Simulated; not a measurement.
# PtSnHf, PBE: a self-consistent calculation at fixed positions

Program: an electronic-structure code (development build), plane waves with its own PAW datasets. The cell is strained, with displaced atoms. It was generated, and needn't be a real material.

## Input

Lengths are in Å, energies in eV and positions fractional. Keys for the starting density, mixing and convergence are left out.

```yaml
crystal:
  lattice:
    - [0.012174, 3.126212, 3.163148]
    - [3.107704, 0.021345, 3.153977]
    - [3.104139, 3.113475, 0.02491]
  atoms:
    - { symbol: Pt, position: [0.492998, 0.537931, 0.466166] }
    - { symbol: Sn, position: [0.951041, 0.958079, 0.982329] }
    - { symbol: Hf, position: [0.279592, 0.223722, 0.323314] }
kpoints:
  mp_grid: { grid: [5, 5, 5], shift: [0.0, 0.5, 0.0] }
magnetization:
  spin_polarized: false
scf:
  occupations: { method: fermi_dirac }
  lower_state_search: "off"
hamiltonian:
  pseudopotentials: { kind: paw }
  xc: pbe
basis:
  ecutwfc: 420
```

## Result

- Free energy: -34267.0742 eV per cell, -11422.3581 eV per atom (its zero depends on the PAW datasets)
- Energy extrapolated to zero smearing: -34267.0540 eV per cell
- Valence electrons: 58
- k-points at the start of the run: 63
- Spin: not polarised

Electrons near each atom are the smooth valence density's integral over a sphere (radii in Å: Pt 1.40, Sn 1.40, Hf 1.40). The spheres may overlap, only waves up to 11 Å⁻¹ are summed, and the values aren't ionic charges.

| Atom | Electrons |
|---|---|
| Pt 1 | 17.23 |
| Sn 2 | 12.73 |
| Hf 3 | 24.62 |

Long-wave Fourier components of the smooth valence density, as the integral over the cell of the density times exp(-iG·r), in electrons:

| h k l | d, Å | Re | Im |
|---|---|---|---|
| 1 1 1 | 3.623 | 3.74 | 22.9 |
| 1 0 0 | 3.604 | -7.21 | -16.7 |
| 0 1 0 | 3.590 | 0.04 | -13.7 |
| 0 0 1 | 3.585 | -11.6 | -18.9 |
| 1 1 0 | 3.146 | 0.31 | 2.74 |
| 1 0 1 | 3.109 | 4.28 | 17.1 |
| 0 1 1 | 3.100 | 1.96 | 7.97 |
| 2 1 1 | 2.224 | 21.6 | -2.96 |
| 1 2 1 | 2.214 | 23.7 | -1.00 |
| 1 0 -1 | 2.203 | 26.0 | 3.54 |
| 0 1 -1 | 2.199 | 23.4 | 5.53 |
| 1 1 2 | 2.198 | 19.3 | -5.01 |
| 1 -1 0 | 2.192 | 25.5 | -2.29 |
| 2 2 1 | 1.901 | -9.59 | -4.30 |

This state isn't known to be the ground state.
